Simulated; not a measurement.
# Pb4As2O6Br4, r2SCAN: a self-consistent calculation at fixed positions

Program: an electronic-structure code (development build), plane waves with its own PAW datasets. The cell is disordered. It was generated, and needn't be a real material.

## Input

Lengths are in Å, energies in eV and positions fractional. Keys for the starting density, mixing and convergence are left out.

```yaml
crystal:
  lattice:
    - [7.308722, -0.210152, -0.030268]
    - [0.649734, 6.825407, -0.186318]
    - [-1.017844, -0.517576, 7.244278]
  atoms:
    - { symbol: Pb, position: [0.716948, 0.820661, 0.325847] }
    - { symbol: Pb, position: [0.241164, 0.095673, 0.52186] }
    - { symbol: Pb, position: [0.324092, 0.198964, 0.997312] }
    - { symbol: Pb, position: [0.311348, 0.620255, 0.32032] }
    - { symbol: As, position: [0.608324, 0.867677, 0.837316] }
    - { symbol: As, position: [0.695617, 0.283588, 0.835748] }
    - { symbol: O, position: [0.206039, 0.60938, 0.755631] }
    - { symbol: O, position: [0.980288, 0.068462, 0.753091] }
    - { symbol: O, position: [0.606254, 0.459179, 0.141657] }
    - { symbol: O, position: [0.333676, 0.792128, 0.99977] }
    - { symbol: O, position: [0.481896, 0.542631, 0.669881] }
    - { symbol: O, position: [0.78485, 0.608702, 0.633801] }
    - { symbol: Br, position: [0.950236, 0.050438, 0.096192] }
    - { symbol: Br, position: [0.949198, 0.416149, 0.35534] }
    - { symbol: Br, position: [0.599284, 0.268848, 0.426396] }
    - { symbol: Br, position: [0.928705, 0.617225, 0.996325] }
kpoints:
  mp_grid: { grid: [3, 3, 3], shift: [0.5, 0.5, 0.0] }
magnetization:
  spin_polarized: false
scf:
  occupations: { method: fermi_dirac }
  lower_state_search: "off"
hamiltonian:
  pseudopotentials: { kind: paw }
  xc: r2scan
basis:
  ecutwfc: 500
```

## Result

- Free energy: -71972.0191 eV per cell, -4498.2512 eV per atom (its zero depends on the PAW datasets)
- Energy extrapolated to zero smearing: -71971.8413 eV per cell
- Valence electrons: 150
- k-points at the start of the run: 14
- Spin: not polarised

Electrons near each atom are the smooth valence density's integral over a sphere (radii in Å: Pb 1.40, As 1.40, O 0.95, Br 1.40). The spheres may overlap, only waves up to 11 Å⁻¹ are summed, and the values aren't ionic charges.

| Atom | Electrons |
|---|---|
| Pb 1 | 11.74 |
| Pb 2 | 11.75 |
| Pb 3 | 11.75 |
| Pb 4 | 11.74 |
| As 5 | 13.40 |
| As 6 | 13.33 |
| O 7 | 5.16 |
| O 8 | 5.33 |
| O 9 | 5.39 |
| O 10 | 5.29 |
| O 11 | 5.27 |
| O 12 | 5.29 |
| Br 13 | 6.00 |
| Br 14 | 5.97 |
| Br 15 | 6.01 |
| Br 16 | 5.94 |

Long-wave Fourier components of the smooth valence density, as its integral over the cell times exp(-iG·r), in electrons:

| h k l | d, Å | Re | Im |
|---|---|---|---|
| 1 0 0 | 7.229 | -19.6 | 7.74 |
| 0 0 1 | 7.223 | 8.56 | 9.34 |
| 0 1 0 | 6.808 | -1.47 | 1.45 |
| 1 0 -1 | 5.493 | 3.78 | 9.23 |
| 0 1 -1 | 5.228 | -1.71 | -10.8 |
| 1 1 0 | 5.089 | 0.88 | -6.49 |
| 1 -1 0 | 4.833 | 7.59 | 1.46 |
| 1 0 1 | 4.797 | -11.9 | 0.06 |
| 0 1 1 | 4.719 | 12.7 | 3.74 |
| 1 1 -1 | 4.542 | -2.80 | 2.19 |
| 1 -1 -1 | 4.050 | -10.6 | 5.01 |
| 1 -1 1 | 3.985 | -4.54 | -6.67 |
| 1 1 1 | 3.861 | 5.52 | 7.03 |
| 2 0 0 | 3.615 | -24.7 | -4.01 |

This state isn't known to be the ground state.
